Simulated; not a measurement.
# Ca2O4H4, PBE: a self-consistent calculation at fixed positions

Program: an electronic-structure code (development build), plane waves with its own PAW datasets. The cell is strained, with displaced atoms. It was generated, and needn't be a real material.

## Input

Lengths are in Å, energies in eV and positions fractional. Keys for the starting density, mixing and convergence are left out.

```yaml
crystal:
  lattice:
    - [-0.118901, 6.117623, -0.101622]
    - [-3.455952, 0.068642, 0.033053]
    - [-0.045159, -0.08016, 4.919604]
  atoms:
    - { symbol: Ca, position: [0.000434, 0.999388, 0.000881] }
    - { symbol: Ca, position: [0.500884, 0.502055, 0.002037] }
    - { symbol: O, position: [0.336461, 0.996396, 0.75012] }
    - { symbol: O, position: [0.833873, 0.503695, 0.745632] }
    - { symbol: O, position: [0.16568, 0.49901, 0.252837] }
    - { symbol: O, position: [0.66601, 0.002601, 0.2545] }
    - { symbol: H, position: [0.334656, 0.003991, 0.547967] }
    - { symbol: H, position: [0.835523, 0.498904, 0.552827] }
    - { symbol: H, position: [0.168633, 0.497552, 0.451789] }
    - { symbol: H, position: [0.664192, 0.003487, 0.452538] }
kpoints:
  mp_grid: { grid: [3, 5, 4], shift: [0.0, 0.5, 0.5] }
magnetization:
  spin_polarized: false
scf:
  occupations: { method: fermi_dirac, width: 0.0681 }
hamiltonian:
  pseudopotentials: { kind: paw }
  xc: pbe
basis:
  ecutwfc: 420
```

## Result

- Free energy: -5975.6271 eV per cell, -597.5627 eV per atom (its zero depends on the PAW datasets)
- Energy extrapolated to zero smearing: -5975.6271 eV per cell
- Valence electrons: 48
- k-points at the start of the run: 30
- Spin: not polarised

Electrons near each atom are the smooth valence density's integral over a sphere (radii in Å: Ca 1.40, O 0.95, H 0.66). The spheres may overlap, only waves up to 11 Å⁻¹ are summed, and the values aren't ionic charges.

| Atom | Electrons |
|---|---|
| Ca 1 | 8.60 |
| Ca 2 | 8.62 |
| O 3 | 5.83 |
| O 4 | 5.87 |
| O 5 | 5.85 |
| O 6 | 5.85 |
| H 7 | 0.99 |
| H 8 | 1.10 |
| H 9 | 1.03 |
| H 10 | 1.03 |

Long-wave Fourier components of the smooth valence density, as its integral over the cell times exp(-iG·r), in electrons:

| h k l | d, Å | Re | Im |
|---|---|---|---|
| 1 0 0 | 6.112 | -0.09 | 0.07 |
| 0 0 1 | 4.917 | 12.1 | -0.12 |
| 1 0 -1 | 3.895 | 0.03 | -0.13 |
| 1 0 1 | 3.770 | -0.10 | -0.16 |
| 0 1 0 | 3.454 | -0.01 | 0.18 |
| 1 1 0 | 3.059 | 1.12 | -0.04 |
| 2 0 0 | 3.056 | 1.54 | -0.03 |
| 1 -1 0 | 2.957 | 0.98 | 0.01 |
| 0 1 1 | 2.853 | -0.23 | 0.14 |
| 0 1 -1 | 2.800 | 0.38 | 0.09 |
| 2 0 -1 | 2.635 | 26.2 | -0.02 |
| 1 1 1 | 2.598 | 25.7 | -0.36 |
| 1 1 -1 | 2.597 | -3.69 | 0.02 |
| 1 -1 -1 | 2.572 | -3.61 | 0.04 |

This state isn't known to be the ground state.
